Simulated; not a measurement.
# Mn4Br12Cs4C2H4Cl2F2, a composed functional: a self-consistent calculation at fixed positions

Program: an electronic-structure code (development build), plane waves with its own PAW datasets. The cell is a stack of two films. It was generated, and needn't be a real material.

## Input

Lengths are in Å, energies in eV and positions fractional. Keys for the starting density, mixing and convergence are left out.

```yaml
crystal:
  lattice:
    - [6.251435, 0.10533, 0.021441]
    - [-3.07091, -8.491374, 0.107035]
    - [0.052352, -0.213477, 15.272902]
  atoms:
    - { symbol: Mn, position: [0.085133, 0.241576, 0.091036] }
    - { symbol: Mn, position: [0.319527, 0.735358, 0.49478] }
    - { symbol: Mn, position: [0.20192, 0.496802, 0.298223] }
    - { symbol: Mn, position: [0.421671, 0.968049, 0.698394] }
    - { symbol: Br, position: [0.213701, 0.518352, 0.072698] }
    - { symbol: Br, position: [0.454967, 0.997053, 0.478068] }
    - { symbol: Br, position: [0.558432, 0.707214, 0.329926] }
    - { symbol: Br, position: [0.774993, 0.194236, 0.727927] }
    - { symbol: Br, position: [0.32344, 0.289828, 0.260631] }
    - { symbol: Br, position: [0.579742, 0.780677, 0.659887] }
    - { symbol: Br, position: [0.915412, 0.952662, 0.119651] }
    - { symbol: Br, position: [0.182018, 0.461901, 0.511194] }
    - { symbol: Br, position: [0.889618, 0.28878, 0.2615] }
    - { symbol: Br, position: [0.119359, 0.768681, 0.654887] }
    - { symbol: Br, position: [0.071597, 0.689389, 0.325579] }
    - { symbol: Br, position: [0.314239, 0.198366, 0.732573] }
    - { symbol: Cs, position: [0.43244, 0.950201, 0.133308] }
    - { symbol: Cs, position: [0.668311, 0.437727, 0.538307] }
    - { symbol: Cs, position: [0.718812, 0.52234, 0.062394] }
    - { symbol: Cs, position: [0.971838, 0.044997, 0.455417] }
    - { symbol: C, position: [0.612136, 0.446516, 0.91455] }
    - { symbol: C, position: [0.855299, 0.034551, 0.921225] }
    - { symbol: H, position: [0.479901, 0.351743, 0.957797] }
    - { symbol: H, position: [0.011961, 0.287205, 0.820601] }
    - { symbol: H, position: [0.784654, 0.511613, 0.908732] }
    - { symbol: H, position: [0.665153, 0.004232, 0.90616] }
    - { symbol: Cl, position: [0.37303, 0.605416, 0.91754] }
    - { symbol: Cl, position: [0.081813, 0.94818, 0.872549] }
    - { symbol: F, position: [0.533955, 0.374836, 0.852013] }
    - { symbol: F, position: [0.929987, 0.192056, 0.931223] }
kpoints:
  mp_grid: { grid: [3, 2, 2], shift: [0.0, 0.5, 0.5] }
magnetization:
  spin_polarized: false
scf:
  occupations: { method: fermi_dirac }
  lower_state_search: "off"
hamiltonian:
  pseudopotentials: { kind: paw }
  xc: { exchange: r2scan, correlation: pbesol }
basis:
  ecutwfc: 500
```

## Result

- Free energy: -76365.8139 eV per cell, -2545.5271 eV per atom (its zero depends on the PAW datasets)
- Energy extrapolated to zero smearing: -76365.4210 eV per cell
- Valence electrons: 220
- k-points at the start of the run: 6
- Spin: not polarised

Electrons near each atom are the smooth valence density's integral over a sphere (radii in Å: Mn 1.40, Br 1.40, Cs 1.40, C 1.06, H 0.66, Cl 1.28, F 0.96). The spheres may overlap, only waves up to 11 Å⁻¹ are summed, and the values aren't ionic charges.

| Atom | Electrons |
|---|---|
| Mn 1 | 14.09 |
| Mn 2 | 14.33 |
| Mn 3 | 14.71 |
| Mn 4 | 14.50 |
| Br 5 | 6.30 |
| Br 6 | 6.32 |
| Br 7 | 6.18 |
| Br 8 | 6.09 |
| Br 9 | 6.24 |
| Br 10 | 6.21 |
| Br 11 | 6.22 |
| Br 12 | 6.27 |
| Br 13 | 6.27 |
| Br 14 | 6.27 |
| Br 15 | 6.27 |
| Br 16 | 6.17 |
| Cs 17 | 6.72 |
| Cs 18 | 6.72 |
| Cs 19 | 6.82 |
| Cs 20 | 6.72 |
| C 21 | 5.51 |
| C 22 | 4.26 |
| H 23 | 0.83 |
| H 24 | 0.45 |
| H 25 | 0.96 |
| H 26 | 0.80 |
| Cl 27 | 6.20 |
| Cl 28 | 6.16 |
| F 29 | 7.11 |
| F 30 | 6.87 |

Long-wave Fourier components of the smooth valence density, as its integral over the cell times exp(-iG·r), in electrons:

| h k l | d, Å | Re | Im |
|---|---|---|---|
| 0 0 1 | 15.268 | -2.39 | -4.46 |
| 0 1 0 | 8.436 | -3.92 | -6.15 |
| 0 0 2 | 7.634 | 4.30 | -4.69 |
| 0 1 1 | 7.473 | -4.06 | -4.10 |
| 0 1 -1 | 7.298 | -1.12 | -60.0 |
| 1 -1 0 | 5.883 | -12.3 | 32.8 |
| 1 0 0 | 5.842 | -3.51 | -36.1 |
| 0 1 2 | 5.741 | -7.97 | -6.84 |
| 0 1 -2 | 5.583 | -7.49 | 28.5 |
| 1 -1 -1 | 5.495 | 3.91 | 9.57 |
| 1 0 1 | 5.486 | 4.99 | -8.73 |
| 1 -1 1 | 5.483 | 59.6 | -4.07 |
| 1 0 -1 | 5.427 | 31.6 | 42.9 |
| 0 0 3 | 5.089 | 1.32 | -3.56 |

This state isn't known to be the ground state.
